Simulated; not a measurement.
# BSe4, RPBE with spin-orbit coupling: a self-consistent calculation at fixed positions

Program: an electronic-structure code (development build), plane waves with its own PAW datasets. The cell is a known structure type with other elements put in, then strained and with its atoms displaced. It was generated, and needn't be a real material.

## Input

Lengths are in Å, energies in eV and positions fractional. Keys for the starting density, mixing and convergence are left out.

```yaml
crystal:
  lattice:
    - [-3.355978, 3.270214, 3.336669]
    - [3.289311, -3.290786, 3.290574]
    - [3.342241, 3.277048, -3.357241]
  atoms:
    - { symbol: B, position: [0.014672, 0.988346, 0.975989] }
    - { symbol: Se, position: [0.337755, 0.31072, 0.325778] }
    - { symbol: Se, position: [0.693863, 0.051129, 0.058848] }
    - { symbol: Se, position: [0.008609, 0.001427, 0.683459] }
    - { symbol: Se, position: [0.035692, 0.701733, 0.017614] }
kpoints:
  mp_grid: { grid: [4, 4, 4], shift: [0.5, 0.5, 0.0] }
magnetization:
  noncollinear: true
  spin_orbit: true
scf:
  occupations: { method: gaussian, width: 0.1045 }
hamiltonian:
  pseudopotentials: { kind: paw_fr }
  xc: rpbe
basis:
  ecutwfc: 420
```

## Result

- Free energy: -22053.9526 eV per cell, -4410.7905 eV per atom (its zero depends on the PAW datasets)
- Energy extrapolated to zero smearing: -22053.9384 eV per cell
- Valence electrons: 67
- k-points at the start of the run: 32
- Spin: spinor wavefunctions, with every site's spin moment under 0.01 μB

Electrons near each atom are the smooth valence density's integral over a sphere (radii in Å: B 1.15, Se 1.40). The spheres may overlap, only waves up to 11 Å⁻¹ are summed, and the values aren't ionic charges.

| Atom | Electrons |
|---|---|
| B 1 | 4.10 |
| Se 2 | 14.93 |
| Se 3 | 14.69 |
| Se 4 | 15.19 |
| Se 5 | 15.09 |

Long-wave Fourier components of the smooth valence density, as its integral over the cell times exp(-iG·r), in electrons:

| h k l | d, Å | Re | Im |
|---|---|---|---|
| 1 0 -1 | 4.735 | 13.7 | -4.93 |
| 0 1 -1 | 4.672 | 17.8 | 1.78 |
| 1 -1 0 | 4.669 | 13.5 | -4.30 |
| 0 0 1 | 4.649 | 16.3 | -5.59 |
| 1 0 0 | 4.643 | 16.9 | -2.69 |
| 0 1 0 | 4.641 | 19.2 | -3.80 |
| 1 -1 -1 | 3.315 | -21.6 | -4.61 |
| 1 1 -1 | 3.313 | -15.3 | 1.04 |
| 1 -1 1 | 3.274 | -19.6 | 3.22 |
| 1 1 -2 | 2.722 | -5.03 | 24.6 |
| 2 -1 -1 | 2.720 | -1.85 | -29.9 |
| 1 0 -2 | 2.718 | -7.97 | 21.3 |
| 2 0 -1 | 2.714 | -5.14 | -29.7 |
| 0 1 -2 | 2.695 | -6.81 | 28.5 |

This state isn't known to be the ground state.
